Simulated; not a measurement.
# Pr3O4Te2, r2SCAN: a self-consistent calculation at fixed positions

Program: an electronic-structure code (development build), plane waves with its own PAW datasets. The cell is a crystal's, with a point defect. It was generated, and needn't be a real material.

## Input

Lengths are in Å, energies in eV and positions fractional. Keys for the starting density, mixing and convergence are left out.

```yaml
crystal:
  lattice:
    - [-0.00797, 8.117718, 0.003337]
    - [4.041605, -0.003985, 0.005928]
    - [2.009415, 2.024792, -6.449457]
  atoms:
    - { symbol: Pr, position: [0.167555, 0.349559, 0.316494] }
    - { symbol: Pr, position: [0.672981, 0.355807, 0.294862] }
    - { symbol: Pr, position: [0.86308, 0.661271, 0.671555] }
    - { symbol: O, position: [0.133406, 0.763192, 0.504464] }
    - { symbol: O, position: [0.664859, 0.776383, 0.48963] }
    - { symbol: O, position: [0.345569, 0.219256, 0.510797] }
    - { symbol: O, position: [0.872628, 0.247981, 0.505841] }
    - { symbol: Te, position: [0.0069, 0.98468, 0.974481] }
    - { symbol: Te, position: [0.509184, 0.997992, 0.983935] }
kpoints:
  mp_grid: { grid: [3, 5, 3], shift: [0.5, 0.0, 0.5] }
magnetization:
  spin_polarized: false
scf:
  occupations: { method: gaussian, width: 0.21 }
  lower_state_search: standard
hamiltonian:
  pseudopotentials: { kind: paw }
  xc: r2scan
basis:
  ecutwfc: 500
```

## Result

- Free energy: -37117.8285 eV per cell, -4124.2032 eV per atom (its zero depends on the PAW datasets)
- Energy extrapolated to zero smearing: -37117.5669 eV per cell
- Valence electrons: 95
- k-points at the start of the run: 23
- Spin: not polarised

Electrons near each atom are the smooth valence density's integral over a sphere (radii in Å: Pr 1.40, O 0.95, Te 1.40). The spheres may overlap, only waves up to 11 Å⁻¹ are summed, and the values aren't ionic charges.

| Atom | Electrons |
|---|---|
| Pr 1 | 10.38 |
| Pr 2 | 10.22 |
| Pr 3 | 10.50 |
| O 4 | 5.64 |
| O 5 | 5.60 |
| O 6 | 5.46 |
| O 7 | 5.71 |
| Te 8 | 14.09 |
| Te 9 | 14.04 |

Long-wave Fourier components of the smooth valence density, as its integral over the cell times exp(-iG·r), in electrons:

| h k l | d, Å | Re | Im |
|---|---|---|---|
| 1 0 0 | 7.746 | 9.13 | 8.74 |
| 0 0 1 | 6.453 | -7.20 | -6.13 |
| 1 0 1 | 5.902 | -10.8 | 4.41 |
| 1 0 -1 | 4.358 | -0.37 | -7.41 |
| 2 0 0 | 3.873 | 8.57 | -6.96 |
| 2 0 1 | 3.871 | 12.1 | 7.62 |
| 0 1 0 | 3.860 | 12.2 | -4.11 |
| 0 1 1 | 3.854 | 8.98 | 10.0 |
| 1 -1 0 | 3.587 | 2.39 | -7.66 |
| 1 1 1 | 3.579 | 3.86 | -4.42 |
| 1 0 2 | 3.356 | 3.49 | -5.28 |
| 1 1 0 | 3.337 | -7.91 | 1.33 |
| 1 -1 -1 | 3.335 | -7.29 | -0.27 |
| 0 0 2 | 3.227 | 25.4 | 7.12 |

This state isn't known to be the ground state.
